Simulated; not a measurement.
# Ni8Cl15, PBE: a self-consistent calculation at fixed positions

Program: an electronic-structure code (development build), plane waves with its own PAW datasets. The cell is a crystal's, with a point defect. It was generated, and needn't be a real material.

## Input

Lengths are in Å, energies in eV and positions fractional. Keys for the starting density, mixing and convergence are left out.

```yaml
crystal:
  lattice:
    - [4.973764, 2.967398, -0.079368]
    - [-3.562098, 6.210131, 5.379746]
    - [3.529952, -6.456837, 5.619276]
  atoms:
    - { symbol: Ni, position: [0.981558, 0.995741, 0.987709] }
    - { symbol: Ni, position: [0.030477, 0.492114, 0.487618] }
    - { symbol: Ni, position: [0.019764, 0.735446, 0.253258] }
    - { symbol: Ni, position: [0.997878, 0.239008, 0.750654] }
    - { symbol: Ni, position: [0.472825, 0.62899, 0.375267] }
    - { symbol: Ni, position: [0.479382, 0.116575, 0.862635] }
    - { symbol: Ni, position: [0.49937, 0.871144, 0.138272] }
    - { symbol: Ni, position: [0.502317, 0.379577, 0.618248] }
    - { symbol: Cl, position: [0.189219, 0.748591, 0.492959] }
    - { symbol: Cl, position: [0.165827, 0.015466, 0.266053] }
    - { symbol: Cl, position: [0.189182, 0.500656, 0.753238] }
    - { symbol: Cl, position: [0.67818, 0.128645, 0.124781] }
    - { symbol: Cl, position: [0.655364, 0.617208, 0.63175] }
    - { symbol: Cl, position: [0.683764, 0.888746, 0.379179] }
    - { symbol: Cl, position: [0.636389, 0.38423, 0.873138] }
    - { symbol: Cl, position: [0.350449, 0.39377, 0.387932] }
    - { symbol: Cl, position: [0.331259, 0.883115, 0.871676] }
    - { symbol: Cl, position: [0.345656, 0.63859, 0.126586] }
    - { symbol: Cl, position: [0.317533, 0.125283, 0.623477] }
    - { symbol: Cl, position: [0.822402, 0.506828, 0.254242] }
    - { symbol: Cl, position: [0.816322, 0.004355, 0.762588] }
    - { symbol: Cl, position: [0.837197, 0.754249, 0.991827] }
    - { symbol: Cl, position: [0.841325, 0.247483, 0.50921] }
kpoints:
  mp_grid: { grid: [3, 2, 2], shift: [0.5, 0.5, 0.5] }
magnetization:
  spin_polarized: false
scf:
  occupations: { method: fermi_dirac }
  lower_state_search: "off"
hamiltonian:
  pseudopotentials: { kind: paw }
  xc: pbe
basis:
  ecutwfc: 420
```

## Result

- Free energy: -62916.9922 eV per cell, -2735.5214 eV per atom (its zero depends on the PAW datasets)
- Energy extrapolated to zero smearing: -62916.2331 eV per cell
- Valence electrons: 249
- k-points at the start of the run: 6
- Spin: not polarised

Electrons near each atom are the smooth valence density's integral over a sphere (radii in Å: Ni 1.38, Cl 1.28). The spheres may overlap, only waves up to 11 Å⁻¹ are summed, and the values aren't ionic charges.

| Atom | Electrons |
|---|---|
| Ni 1 | 17.37 |
| Ni 2 | 17.38 |
| Ni 3 | 17.34 |
| Ni 4 | 17.25 |
| Ni 5 | 17.61 |
| Ni 6 | 17.34 |
| Ni 7 | 17.31 |
| Ni 8 | 17.53 |
| Cl 9 | 6.30 |
| Cl 10 | 6.13 |
| Cl 11 | 6.17 |
| Cl 12 | 6.17 |
| Cl 13 | 6.19 |
| Cl 14 | 6.17 |
| Cl 15 | 6.15 |
| Cl 16 | 6.33 |
| Cl 17 | 6.19 |
| Cl 18 | 6.27 |
| Cl 19 | 6.20 |
| Cl 20 | 6.21 |
| Cl 21 | 6.25 |
| Cl 22 | 6.18 |
| Cl 23 | 6.20 |

Long-wave Fourier components of the smooth valence density, as its integral over the cell times exp(-iG·r), in electrons:

| h k l | d, Å | Re | Im |
|---|---|---|---|
| 0 0 1 | 8.907 | -10.0 | 0.61 |
| 0 1 0 | 8.621 | 0.05 | 7.37 |
| 0 1 -1 | 7.253 | -1.40 | 2.79 |
| 1 0 0 | 5.788 | -5.65 | -3.19 |
| 0 1 1 | 5.496 | 131 | 12.4 |
| 1 0 -1 | 4.940 | 1.56 | 12.1 |
| 1 -1 0 | 4.817 | -4.96 | 6.10 |
| 1 1 0 | 4.794 | 10.1 | 5.69 |
| 1 0 1 | 4.771 | -2.52 | 10.1 |
| 1 1 -1 | 4.584 | 0.07 | 0.72 |
| 0 1 -2 | 4.482 | -1.26 | 0.66 |
| 1 -1 1 | 4.466 | 1.81 | 2.77 |
| 0 0 2 | 4.453 | -8.72 | 8.29 |
| 0 2 -1 | 4.372 | 3.88 | -4.04 |

This state isn't known to be the ground state.
